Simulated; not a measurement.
# Se4SCdCu2, r2SCAN: a self-consistent calculation at fixed positions

Program: an electronic-structure code (development build), plane waves with its own PAW datasets. The cell is a known structure type with other elements put in, then strained and with its atoms displaced. It was generated, and needn't be a real material.

## Input

Lengths are in Å, energies in eV and positions fractional. Keys for the starting density, mixing and convergence are left out.

```yaml
crystal:
  lattice:
    - [-0.039577, 5.675079, 0.01609]
    - [5.638566, -0.039577, -0.000316]
    - [2.799804, 2.802025, -5.472705]
  atoms:
    - { symbol: Se, position: [0.424761, 0.432234, 0.69014] }
    - { symbol: Se, position: [0.628711, 0.185594, 0.250116] }
    - { symbol: Se, position: [0.885035, 0.789964, 0.756676] }
    - { symbol: Se, position: [0.126236, 0.632224, 0.268538] }
    - { symbol: S, position: [0.520403, 0.585121, 0.947305] }
    - { symbol: Cd, position: [0.016733, 0.026936, 0.997618] }
    - { symbol: Cu, position: [0.710384, 0.19142, 0.523374] }
    - { symbol: Cu, position: [0.239271, 0.786584, 0.484859] }
kpoints:
  mp_grid: { grid: [4, 4, 4], shift: [0.0, 0.5, 0.5] }
magnetization:
  spin_polarized: false
scf:
  occupations: { method: fermi_dirac }
  lower_state_search: "off"
hamiltonian:
  pseudopotentials: { kind: paw }
  xc: r2scan
basis:
  ecutwfc: 500
```

## Result

- Free energy: -44347.2320 eV per cell, -5543.4040 eV per atom (its zero depends on the PAW datasets)
- Energy extrapolated to zero smearing: -44347.1656 eV per cell
- Valence electrons: 128
- k-points at the start of the run: 32
- Spin: not polarised

Electrons near each atom are the smooth valence density's integral over a sphere (radii in Å: Se 1.40, S 1.32, Cd 1.40, Cu 1.40). The spheres may overlap, only waves up to 11 Å⁻¹ are summed, and the values aren't ionic charges.

| Atom | Electrons |
|---|---|
| Se 1 | 15.11 |
| Se 2 | 15.28 |
| Se 3 | 15.69 |
| Se 4 | 15.14 |
| S 5 | 5.62 |
| Cd 6 | 18.78 |
| Cu 7 | 18.74 |
| Cu 8 | 18.95 |

Long-wave Fourier components of the smooth valence density, as its integral over the cell times exp(-iG·r), in electrons:

| h k l | d, Å | Re | Im |
|---|---|---|---|
| 0 0 1 | 5.481 | -18.9 | 1.54 |
| 1 0 0 | 5.051 | 7.73 | 1.23 |
| 1 0 1 | 5.028 | 12.5 | 0.03 |
| 0 1 1 | 5.014 | 1.82 | -5.00 |
| 0 1 0 | 5.014 | 10.1 | 5.13 |
| 1 -1 0 | 4.028 | -14.1 | -11.8 |
| 1 1 1 | 3.972 | -11.4 | -20.1 |
| 1 -1 -1 | 3.252 | 42.8 | -38.2 |
| 1 -1 1 | 3.239 | 43.5 | 46.4 |
| 1 1 0 | 3.222 | 49.7 | 41.6 |
| 1 1 2 | 3.210 | 43.1 | -41.3 |
| 1 0 -1 | 3.080 | 22.8 | 4.67 |
| 0 1 2 | 3.066 | 14.3 | -1.90 |
| 0 1 -1 | 3.066 | 13.0 | 3.09 |

This state isn't known to be the ground state.
